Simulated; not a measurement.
# AgBr, r2SCAN: a self-consistent calculation at fixed positions

Program: an electronic-structure code (development build), plane waves with its own PAW datasets. The cell is a known structure type with other elements put in, then strained and with its atoms displaced. It was generated, and needn't be a real material.

## Input

Lengths are in Å, energies in eV and positions fractional. Keys for the starting density, mixing and convergence are left out.

```yaml
crystal:
  lattice:
    - [0.011687, 2.896821, 2.840757]
    - [2.710772, 0.026471, 2.825973]
    - [2.816623, 2.987887, -0.079379]
  atoms:
    - { symbol: Ag, position: [0.045561, 0.998991, 0.996685] }
    - { symbol: Br, position: [0.510677, 0.471601, 0.501267] }
kpoints:
  mp_grid: { grid: [6, 6, 5], shift: [0.0, 0.0, 0.0] }
magnetization:
  spin_polarized: false
scf:
  occupations: { method: fermi_dirac }
  lower_state_search: "off"
hamiltonian:
  pseudopotentials: { kind: paw }
  xc: r2scan
basis:
  ecutwfc: 500
```

## Result

- Free energy: -10397.6559 eV per cell, -5198.8280 eV per atom (its zero depends on the PAW datasets)
- Energy extrapolated to zero smearing: -10397.6559 eV per cell
- Valence electrons: 26
- k-points at the start of the run: 92
- Spin: not polarised

Electrons near each atom are the smooth valence density's integral over a sphere (radii in Å: Ag 1.40, Br 1.40). The spheres may overlap, only waves up to 11 Å⁻¹ are summed, and the values aren't ionic charges.

| Atom | Electrons |
|---|---|
| Ag 1 | 17.92 |
| Br 2 | 6.15 |

Long-wave Fourier components of the smooth valence density, as the integral over the cell of the density times exp(-iG·r), in electrons:

| h k l | d, Å | Re | Im |
|---|---|---|---|
| 0 0 1 | 3.398 | 10.2 | 0.32 |
| 1 1 1 | 3.275 | 9.67 | -3.79 |
| 1 0 0 | 3.259 | 9.55 | -3.57 |
| 0 1 0 | 3.231 | 10.1 | -0.50 |
| 1 0 1 | 2.927 | 14.7 | -3.47 |
| 1 1 0 | 2.871 | 14.4 | -3.12 |
| 0 1 1 | 2.755 | 14.3 | 0.72 |
| 0 1 -1 | 2.072 | 9.78 | 0.04 |
| 1 1 2 | 2.048 | 9.36 | -1.99 |
| 2 1 1 | 2.028 | 8.20 | -4.46 |
| 1 0 -1 | 2.021 | 9.01 | -2.65 |
| 1 -1 0 | 1.966 | 8.59 | -2.55 |
| 1 2 1 | 1.956 | 8.59 | -1.88 |
| 1 0 2 | 1.789 | 6.65 | -1.71 |

This state isn't known to be the ground state.
